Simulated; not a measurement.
# Cu3SbS4, PBE with spin-orbit coupling: a self-consistent calculation at fixed positions

Program: an electronic-structure code (development build), plane waves with its own PAW datasets. The cell is strained, with displaced atoms. It was generated, and needn't be a real material.

## Input

Lengths are in Å, energies in eV and positions fractional. Keys for the starting density, mixing and convergence are left out.

```yaml
crystal:
  lattice:
    - [-0.00849, 5.348528, 0.001918]
    - [5.360296, -0.00849, 0.002116]
    - [2.67379, 2.668104, -5.319479]
  atoms:
    - { symbol: Cu, position: [0.454765, 0.54234, 0.993432], spin: 1, spin_axis: [0.40983, 0.40896, -0.81535] }
    - { symbol: Cu, position: [0.745593, 0.235799, 0.5232], spin: 1, spin_axis: [0.40983, 0.40896, -0.81535] }
    - { symbol: Cu, position: [0.300272, 0.761417, 0.494931], spin: 1, spin_axis: [0.40983, 0.40896, -0.81535] }
    - { symbol: Sb, position: [0.004933, 0.987367, 0.011362] }
    - { symbol: S, position: [0.377935, 0.390839, 0.734924] }
    - { symbol: S, position: [0.570115, 0.142783, 0.273587] }
    - { symbol: S, position: [0.861906, 0.891989, 0.729279] }
    - { symbol: S, position: [0.157763, 0.570667, 0.263527] }
kpoints:
  mp_grid: { grid: [4, 4, 4], shift: [0.5, 0.0, 0.0] }
magnetization:
  noncollinear: true
  spin_orbit: true
scf:
  occupations: { method: cold, width: 0.1145 }
hamiltonian:
  pseudopotentials: { kind: paw_fr }
  xc: pbe
basis:
  ecutwfc: 420
```

## Result

- Free energy: -29972.1619 eV per cell, -3746.5202 eV per atom (its zero depends on the PAW datasets)
- Energy extrapolated to zero smearing: -29972.1630 eV per cell
- Valence electrons: 96
- k-points at the start of the run: 64
- Spin: spinor wavefunctions, with every site's spin moment under 0.01 μB

Electrons near each atom are the smooth valence density's integral over a sphere (radii in Å: Cu 1.40, Sb 1.40, S 1.32). The spheres may overlap, only waves up to 11 Å⁻¹ are summed, and the values aren't ionic charges.

| Atom | Electrons |
|---|---|
| Cu 1 | 19.19 |
| Cu 2 | 18.98 |
| Cu 3 | 19.00 |
| Sb 4 | 13.10 |
| S 5 | 5.58 |
| S 6 | 5.48 |
| S 7 | 5.55 |
| S 8 | 5.78 |

Long-wave Fourier components of the smooth valence density, as its integral over the cell times exp(-iG·r), in electrons:

| h k l | d, Å | Re | Im |
|---|---|---|---|
| 0 0 1 | 5.322 | -7.04 | 1.78 |
| 0 1 0 | 4.789 | -3.13 | 3.84 |
| 0 1 1 | 4.786 | -6.19 | 5.33 |
| 1 0 0 | 4.780 | -12.1 | -5.72 |
| 1 0 1 | 4.778 | -3.44 | -6.06 |
| 1 -1 0 | 3.792 | -6.77 | 13.3 |
| 1 1 1 | 3.780 | -4.67 | 6.90 |
| 1 -1 1 | 3.088 | 49.3 | 10.6 |
| 1 -1 -1 | 3.088 | 51.2 | -6.14 |
| 1 1 0 | 3.083 | 51.3 | 7.71 |
| 1 1 2 | 3.080 | 52.6 | -17.5 |
| 0 1 -1 | 2.959 | -9.45 | 4.78 |
| 1 0 -1 | 2.957 | 3.45 | -4.57 |
| 0 1 2 | 2.957 | -7.10 | 3.21 |

This state isn't known to be the ground state.
